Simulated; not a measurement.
# CoGa2O6, a composed functional: a self-consistent calculation at fixed positions

Program: an electronic-structure code (development build), plane waves with its own PAW datasets. The cell is a known structure type with other elements put in, at an estimated volume. It was generated, and needn't be a real material.

## Input

Lengths are in Å, energies in eV and positions fractional. Keys for the starting density, mixing and convergence are left out.

```yaml
crystal:
  lattice:
    - [0.0, 3.659799, 0.0]
    - [4.828264, -1.8299, 0.0]
    - [2.539137, 0.0, -6.42951]
  atoms:
    - { symbol: Co, position: [0.0, 0.0, 0.0] }
    - { symbol: Ga, position: [0.8148, 0.6126, 0.6554] }
    - { symbol: Ga, position: [0.2022, 0.3874, 0.3446] }
    - { symbol: O, position: [0.673, 0.308, 0.89] }
    - { symbol: O, position: [0.365, 0.692, 0.11] }
    - { symbol: O, position: [0.978, 0.93, 0.723] }
    - { symbol: O, position: [0.048, 0.07, 0.277] }
    - { symbol: O, position: [0.708, 0.384, 0.436] }
    - { symbol: O, position: [0.324, 0.616, 0.564] }
kpoints:
  mp_grid: { grid: [5, 4, 3], shift: [0.0, 0.5, 0.5] }
magnetization:
  spin_polarized: false
scf:
  occupations: { method: fermi_dirac, width: 0.0826 }
  lower_state_search: "off"
hamiltonian:
  pseudopotentials: { kind: paw }
  xc: { exchange: { b88: 0.35, slater: 0.65 }, correlation: lda }
basis:
  ecutwfc: 420
```

## Result

- Free energy: -15961.2240 eV per cell, -1773.4693 eV per atom (its zero depends on the PAW datasets)
- Energy extrapolated to zero smearing: -15961.0851 eV per cell
- Valence electrons: 79
- k-points at the start of the run: 30
- Spin: not polarised

Electrons near each atom are the smooth valence density's integral over a sphere (radii in Å: Co 1.39, Ga 1.40, O 0.95). The spheres may overlap, only waves up to 11 Å⁻¹ are summed, and the values aren't ionic charges.

| Atom | Electrons |
|---|---|
| Co 1 | 15.99 |
| Ga 2 | 13.48 |
| Ga 3 | 13.48 |
| O 4 | 5.51 |
| O 5 | 5.51 |
| O 6 | 5.51 |
| O 7 | 5.51 |
| O 8 | 5.57 |
| O 9 | 5.57 |

Long-wave Fourier components of the smooth valence density, as its integral over the cell times exp(-iG·r), in electrons:

| h k l | d, Å | Re | Im |
|---|---|---|---|
| 0 0 1 | 6.429 | -1.08 | 0.00 |
| 0 1 1 | 4.549 | 13.9 | 0.00 |
| 0 1 0 | 4.491 | -3.80 | 0.00 |
| 1 0 0 | 3.389 | 20.0 | -0.11 |
| 1 -1 0 | 3.389 | 20.0 | -0.11 |
| 0 1 2 | 3.237 | 30.1 | 0.00 |
| 0 0 2 | 3.215 | 5.25 | 0.00 |
| 1 0 1 | 3.186 | -11.0 | 1.66 |
| 1 -1 -1 | 3.186 | -11.0 | 1.66 |
| 0 1 -1 | 3.175 | 33.5 | 0.00 |
| 1 -1 1 | 2.840 | 23.1 | -0.64 |
| 1 0 -1 | 2.840 | 23.1 | -0.64 |
| 1 -1 -2 | 2.513 | 2.74 | 1.45 |
| 1 0 2 | 2.513 | 2.74 | 1.45 |

This state isn't known to be the ground state.
